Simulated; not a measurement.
# F6Mo2, r2SCAN +U: a self-consistent calculation at fixed positions

Program: an electronic-structure code (development build), plane waves with its own PAW datasets. The cell is strained, with displaced atoms. It was generated, and needn't be a real material.

## Input

Lengths are in Å, energies in eV and positions fractional. Keys for the starting density, mixing and convergence are left out.

```yaml
crystal:
  lattice:
    - [2.389875, -4.638186, -0.007415]
    - [2.394179, -1.702781, -4.288162]
    - [5.650568, -0.003582, -0.008105]
  atoms:
    - { symbol: F, position: [0.363495, 0.754184, 0.740772] }
    - { symbol: F, position: [0.121858, 0.378582, 0.767773] }
    - { symbol: F, position: [0.758074, 0.10153, 0.752039] }
    - { symbol: F, position: [0.633943, 0.22828, 0.235431] }
    - { symbol: F, position: [0.900194, 0.625603, 0.230137] }
    - { symbol: F, position: [0.222547, 0.921375, 0.226751] }
    - { symbol: Mo, position: [0.03079, 0.002047, 0.971078] }
    - { symbol: Mo, position: [0.506991, 0.479399, 0.482868] }
kpoints:
  mp_grid: { grid: [4, 4, 4], shift: [0.5, 0.5, 0.0] }
magnetization:
  spin_polarized: true
scf:
  occupations: { method: gaussian, width: 0.228 }
hamiltonian:
  pseudopotentials: { kind: paw }
  xc: r2scan
  hubbard:
    projectors: all-electron-ortho-atomic
    sites: [{ species: Mo, l: d, u_eff: 1.66 }]
    double_counting: amf
basis:
  ecutwfc: 500
```

## Result

- Free energy: -14797.3020 eV per cell, -1849.6628 eV per atom (its zero depends on the PAW datasets)
- Energy extrapolated to zero smearing: -14797.3020 eV per cell
- Valence electrons: 70
- k-points at the start of the run: 32
- Spin: collinear
- Total spin moment of the cell: about 0.0 μB

Electrons near each atom are the smooth valence density's integral over a sphere (radii in Å: F 0.96, Mo 1.40). The spheres may overlap, only waves up to 11 Å⁻¹ are summed, and the values aren't ionic charges. The spin moments are the program's own, from other spheres that don't overlap.

| Atom | Electrons | Spin moment, μB |
|---|---|---|
| F 1 | 6.82 | -0.04 |
| F 2 | 6.82 | -0.01 |
| F 3 | 6.78 | 0.00 |
| F 4 | 6.79 | 0.04 |
| F 5 | 6.76 | 0.00 |
| F 6 | 6.80 | -0.04 |
| Mo 7 | 13.23 | -1.42 |
| Mo 8 | 12.39 | 1.59 |

Long-wave Fourier components of the smooth valence density, as the integral over the cell of the density times exp(-iG·r), in electrons:

| h k l | d, Å | Re | Im |
|---|---|---|---|
| 0 0 1 | 4.788 | 2.70 | 0.83 |
| 1 0 0 | 4.308 | 2.61 | -2.10 |
| 1 1 1 | 4.305 | -0.27 | -1.31 |
| 0 1 0 | 4.283 | 2.78 | -1.98 |
| 1 1 0 | 3.826 | 22.1 | 0.36 |
| 0 1 1 | 3.813 | 20.8 | 2.07 |
| 1 0 1 | 3.810 | 24.3 | -0.89 |
| 1 0 -1 | 2.816 | 10.5 | -2.82 |
| 1 1 2 | 2.808 | 9.55 | 0.06 |
| 0 1 -1 | 2.801 | 11.5 | -0.60 |
| 2 1 1 | 2.609 | -1.09 | -0.32 |
| 1 2 1 | 2.599 | -2.54 | 1.28 |
| 1 -1 0 | 2.595 | -0.50 | -2.48 |
| 1 1 -1 | 2.426 | -1.20 | -2.56 |

This state isn't known to be the ground state.
